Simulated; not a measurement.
# InH4, r2SCAN: a self-consistent calculation at fixed positions

Program: an electronic-structure code (development build), plane waves with its own PAW datasets. The system is an isolated atom, molecule or cluster in a periodic box.

## Input

Lengths are in Å, energies in eV and positions fractional. Keys for the starting density, mixing and convergence are left out.

```yaml
crystal:
  lattice:
    - [12.249234, 0.0, 0.0]
    - [0.0, 12.632301, 0.0]
    - [0.0, 0.0, 12.337398]
  atoms:
    - { symbol: In, position: [0.538204522, 0.508596061, 0.482837214] }
    - { symbol: H, position: [0.586746586, 0.515402376, 0.594413839] }
    - { symbol: H, position: [0.567397118, 0.39611769, 0.429733289] }
    - { symbol: H, position: [0.591494621, 0.60388231, 0.405586161] }
    - { symbol: H, position: [0.408505379, 0.520262162, 0.483275158] }
kpoints:
  mp_grid: { grid: [1, 1, 1], shift: [0.0, 0.0, 0.0] }
magnetization:
  spin_polarized: true
scf:
  occupations: { method: fermi_dirac }
hamiltonian:
  pseudopotentials: { kind: paw }
  xc: r2scan
basis:
  ecutwfc: 500
```

## Result

- Free energy: -5670.2225 eV per cell, -1134.0445 eV per atom (its zero depends on the PAW datasets)
- Energy extrapolated to zero smearing: -5670.1431 eV per cell
- Valence electrons: 17
- k-points at the start of the run: 1
- Spin: collinear
- Total spin moment of the cell: about 1.0 μB

Electrons near each atom are the smooth valence density's integral over a sphere (radii in Å: In 1.40, H 0.66). The spheres may overlap, only waves up to 11 Å⁻¹ are summed, and the values aren't ionic charges. The spin moments are the program's own, from other spheres that don't overlap.

| Atom | Electrons | Spin moment, μB |
|---|---|---|
| In 1 | 12.15 | 0.04 |
| H 2 | 0.75 | 0.07 |
| H 3 | 0.67 | 0.15 |
| H 4 | 0.63 | 0.18 |
| H 5 | 0.68 | 0.12 |

Long-wave Fourier components of the smooth valence density, as its integral over the cell times exp(-iG·r), in electrons:

| h k l | d, Å | Re | Im |
|---|---|---|---|
| 0 1 0 | 12.632 | -16.0 | 0.90 |
| 0 0 1 | 12.337 | -15.9 | -1.85 |
| 1 0 0 | 12.249 | -15.5 | 3.87 |
| 0 1 1 | 8.826 | 15.1 | 0.79 |
| 0 1 -1 | 8.826 | 14.9 | -2.38 |
| 1 1 0 | 8.794 | 14.4 | -4.31 |
| 1 -1 0 | 8.794 | 14.8 | -2.78 |
| 1 0 1 | 8.693 | 14.9 | -1.80 |
| 1 0 -1 | 8.693 | 14.1 | -5.20 |
| 1 1 1 | 7.161 | -13.9 | 2.49 |
| 1 1 -1 | 7.161 | -13.2 | 5.32 |
| 1 -1 1 | 7.161 | -14.1 | 1.02 |
| 1 -1 -1 | 7.161 | -13.6 | 4.06 |
| 0 2 0 | 6.316 | 13.4 | -1.62 |

This state isn't known to be the ground state.
